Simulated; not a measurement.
# Rb2Br6Hg2, r2SCAN: a self-consistent calculation at fixed positions

Program: an electronic-structure code (development build), plane waves with its own PAW datasets. The cell is a known structure type with other elements put in, at an estimated volume. It was generated, and needn't be a real material.

## Input

Lengths are in Å, energies in eV and positions fractional. Keys for the starting density, mixing and convergence are left out.

```yaml
crystal:
  lattice:
    - [7.924633, 0.0, 0.0]
    - [-3.962317, 6.862938, 0.0]
    - [0.0, 0.0, 6.780446]
  atoms:
    - { symbol: Rb, position: [0.6667, 0.3333, 0.25] }
    - { symbol: Rb, position: [0.3334, 0.6667, 0.75] }
    - { symbol: Br, position: [0.1667, 0.8333, 0.25] }
    - { symbol: Br, position: [0.3334, 0.1667, 0.75] }
    - { symbol: Br, position: [0.1667, 0.3334, 0.25] }
    - { symbol: Br, position: [0.8333, 0.1667, 0.75] }
    - { symbol: Br, position: [0.6666, 0.8333, 0.25] }
    - { symbol: Br, position: [0.8333, 0.6666, 0.75] }
    - { symbol: Hg, position: [0.0, 0.0, 0.0] }
    - { symbol: Hg, position: [0.0, 0.0, 0.5] }
kpoints:
  mp_grid: { grid: [3, 3, 3], shift: [0.0, 0.0, 0.0] }
magnetization:
  spin_polarized: false
scf:
  occupations: { method: fermi_dirac }
  lower_state_search: "off"
hamiltonian:
  pseudopotentials: { kind: paw }
  xc: r2scan
basis:
  ecutwfc: 500
```

## Result

- Free energy: -50979.8349 eV per cell, -5097.9835 eV per atom (its zero depends on the PAW datasets)
- Energy extrapolated to zero smearing: -50979.8349 eV per cell
- Valence electrons: 100
- k-points at the start of the run: 8
- Spin: not polarised

Electrons near each atom are the smooth valence density's integral over a sphere (radii in Å: Rb 1.40, Br 1.40, Hg 1.40). The spheres may overlap, only waves up to 11 Å⁻¹ are summed, and the values aren't ionic charges.

| Atom | Electrons |
|---|---|
| Rb 1 | 7.42 |
| Rb 2 | 7.42 |
| Br 3 | 6.06 |
| Br 4 | 6.06 |
| Br 5 | 6.06 |
| Br 6 | 6.06 |
| Br 7 | 6.06 |
| Br 8 | 6.06 |
| Hg 9 | 18.39 |
| Hg 10 | 18.39 |

Long-wave Fourier components of the smooth valence density, as its integral over the cell times exp(-iG·r), in electrons:

| h k l | d, Å | Re | Im |
|---|---|---|---|
| 0 1 0 | 6.863 | 34.6 | 0.00 |
| 1 -1 0 | 6.863 | 34.5 | 0.00 |
| 1 0 0 | 6.863 | 34.5 | 0.00 |
| 0 1 1 | 4.823 | -2.12 | 0.00 |
| 0 1 -1 | 4.823 | 2.12 | 0.00 |
| 1 0 1 | 4.823 | 2.12 | 0.00 |
| 1 0 -1 | 4.823 | -2.12 | 0.00 |
| 1 -1 1 | 4.823 | -2.12 | 0.00 |
| 1 -1 -1 | 4.823 | 2.12 | 0.00 |
| 1 1 0 | 3.962 | 32.2 | 0.00 |
| 1 -2 0 | 3.962 | 32.2 | 0.00 |
| 2 -1 0 | 3.962 | 32.2 | -0.01 |
| 0 2 0 | 3.432 | 12.0 | 0.00 |
| 2 -2 0 | 3.432 | 12.0 | 0.00 |

This state isn't known to be the ground state.
